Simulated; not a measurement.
# TaCuN2, PBE: a self-consistent calculation at fixed positions

Program: an electronic-structure code (development build), plane waves with its own PAW datasets. The cell matches entry 4030363 of the Crystallography Open Database, at 1.024 times its volume per atom.

## Input

Lengths are in Å, energies in eV and positions fractional. Keys for the starting density, mixing and convergence are left out.

```yaml
crystal:
  lattice:
    - [3.160426, 0.0, 0.0]
    - [-1.580213, 2.737014, 0.0]
    - [0.0, -1.824673, 5.857945]
  atoms:
    - { symbol: Ta, position: [0.5, 0.0, 0.5] }
    - { symbol: Cu, position: [0.0, 0.0, 0.0] }
    - { symbol: "N", position: [0.119, 0.238, 0.357] }
    - { symbol: "N", position: [0.881, 0.762, 0.643] }
kpoints:
  mp_grid: { grid: [7, 7, 3], shift: [0.0, 0.0, 0.5] }
magnetization:
  spin_polarized: false
scf:
  occupations: { method: fermi_dirac }
  lower_state_search: "off"
hamiltonian:
  pseudopotentials: { kind: paw }
  xc: pbe
basis:
  ecutwfc: 420
```

## Result

- Free energy: -17326.1519 eV per cell, -4331.5380 eV per atom (its zero depends on the PAW datasets)
- Energy extrapolated to zero smearing: -17326.1517 eV per cell
- Valence electrons: 42
- k-points at the start of the run: 44
- Spin: not polarised

Electrons near each atom are the smooth valence density's integral over a sphere (radii in Å: Ta 1.40, Cu 1.40, N 1.02). The spheres may overlap, only waves up to 11 Å⁻¹ are summed, and the values aren't ionic charges.

| Atom | Electrons |
|---|---|
| Ta 1 | 12.09 |
| Cu 2 | 18.31 |
| N 3 | 5.19 |
| N 4 | 5.19 |

Long-wave Fourier components of the smooth valence density, as its integral over the cell times exp(-iG·r), in electrons:

| h k l | d, Å | Re | Im |
|---|---|---|---|
| 0 0 1 | 5.858 | 1.32 | 0.00 |
| 0 0 2 | 2.929 | 19.2 | 0.00 |
| 0 1 -1 | 2.704 | 12.8 | 0.00 |
| 1 0 0 | 2.704 | 12.8 | 0.00 |
| 1 -1 0 | 2.704 | 12.8 | 0.00 |
| 0 1 0 | 2.613 | 19.4 | 0.00 |
| 1 0 -1 | 2.613 | 19.4 | 0.00 |
| 1 -1 1 | 2.613 | 19.4 | 0.00 |
| 0 1 -2 | 2.323 | 12.0 | 0.00 |
| 1 0 1 | 2.323 | 12.0 | 0.00 |
| 1 -1 -1 | 2.323 | 12.0 | 0.00 |
| 0 1 1 | 2.159 | 4.02 | 0.00 |
| 1 0 -2 | 2.159 | 4.02 | 0.00 |
| 1 -1 2 | 2.159 | 4.02 | 0.00 |

This state isn't known to be the ground state.
